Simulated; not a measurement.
# Al2Ti2, PBE +U with spin-orbit coupling: a self-consistent calculation at fixed positions

Program: an electronic-structure code (development build), plane waves with its own PAW datasets. The cell is strained, with displaced atoms. It was generated, and needn't be a real material.

## Input

Lengths are in Å, energies in eV and positions fractional. Keys for the starting density, mixing and convergence are left out.

```yaml
crystal:
  lattice:
    - [4.026268, 0.064339, 0.019413]
    - [0.064339, 3.950215, -0.030752]
    - [0.019639, -0.03111, 4.146461]
  atoms:
    - { symbol: Al, position: [0.998107, 0.482917, 0.481929] }
    - { symbol: Al, position: [0.491873, 4.1e-05, 0.496987] }
    - { symbol: Ti, position: [0.0103, 0.016, 0.011932], spin: 1, spin_axis: [0.00474, -0.0075, 0.99996] }
    - { symbol: Ti, position: [0.477094, 0.516723, 0.017788], spin: 1, spin_axis: [0.00474, -0.0075, 0.99996] }
kpoints:
  mp_grid: { grid: [5, 5, 4], shift: [0.5, 0.5, 0.0] }
magnetization:
  noncollinear: true
  spin_orbit: true
scf:
  occupations: { method: fermi_dirac }
hamiltonian:
  pseudopotentials: { kind: paw_fr }
  xc: pbe
  hubbard:
    projectors: all-electron-ortho-atomic
    sites: [{ species: Ti, l: d, u_eff: 4.43 }]
basis:
  ecutwfc: 420
```

## Result

- Free energy: -6068.1236 eV per cell, -1517.0309 eV per atom (its zero depends on the PAW datasets)
- Energy extrapolated to zero smearing: -6068.1012 eV per cell
- Valence electrons: 30
- k-points at the start of the run: 100
- Spin: spinor wavefunctions
- Total spin moment of the cell: about (0.0, 0.0, 3.1) μB

Electrons near each atom are the smooth valence density's integral over a sphere (radii in Å: Al 1.40, Ti 1.40). The spheres may overlap, only waves up to 11 Å⁻¹ are summed, and the values aren't ionic charges. The spin moments are the program's own, under a smooth weight round each atom that overlaps its neighbours', so an atom can show some of a neighbour's spin and they needn't add up to the total.

| Atom | Electrons | Spin moment (x, y, z), μB |
|---|---|---|
| Al 1 | 2.33 | 0.00, 0.00, -0.03 |
| Al 2 | 2.31 | 0.00, 0.00, -0.04 |
| Ti 3 | 10.94 | 0.01, -0.01, 1.22 |
| Ti 4 | 10.94 | 0.01, -0.01, 1.22 |

Eigenvalues of the Hubbard occupation matrices (spin and orbital together):

- Ti 3 3d: 0.03 0.06 0.16 0.16 0.18 0.19 0.23 0.29 0.76 0.82
- Ti 4 3d: 0.03 0.06 0.16 0.16 0.18 0.19 0.24 0.28 0.76 0.82

Long-wave Fourier components of the smooth valence density, as its integral over the cell times exp(-iG·r), in electrons:

| h k l | d, Å | Re | Im |
|---|---|---|---|
| 0 0 1 | 4.146 | 15.2 | -1.89 |
| 1 0 0 | 4.024 | 0.08 | -1.94 |
| 0 1 0 | 3.948 | 0.01 | -0.10 |
| 1 0 1 | 2.902 | -0.07 | -1.24 |
| 0 1 -1 | 2.882 | 0.00 | -0.23 |
| 1 0 -1 | 2.873 | 0.24 | -1.64 |
| 1 1 0 | 2.865 | 13.1 | -0.98 |
| 0 1 1 | 2.837 | 0.04 | 0.37 |
| 1 -1 0 | 2.774 | 12.7 | 1.96 |
| 1 1 -1 | 2.362 | 11.7 | 0.35 |
| 1 1 1 | 2.353 | 11.5 | -1.79 |
| 1 -1 1 | 2.325 | 11.5 | 0.56 |
| 1 -1 -1 | 2.287 | 10.8 | 2.60 |
| 0 0 2 | 2.073 | 9.53 | -1.88 |

This state isn't known to be the ground state.
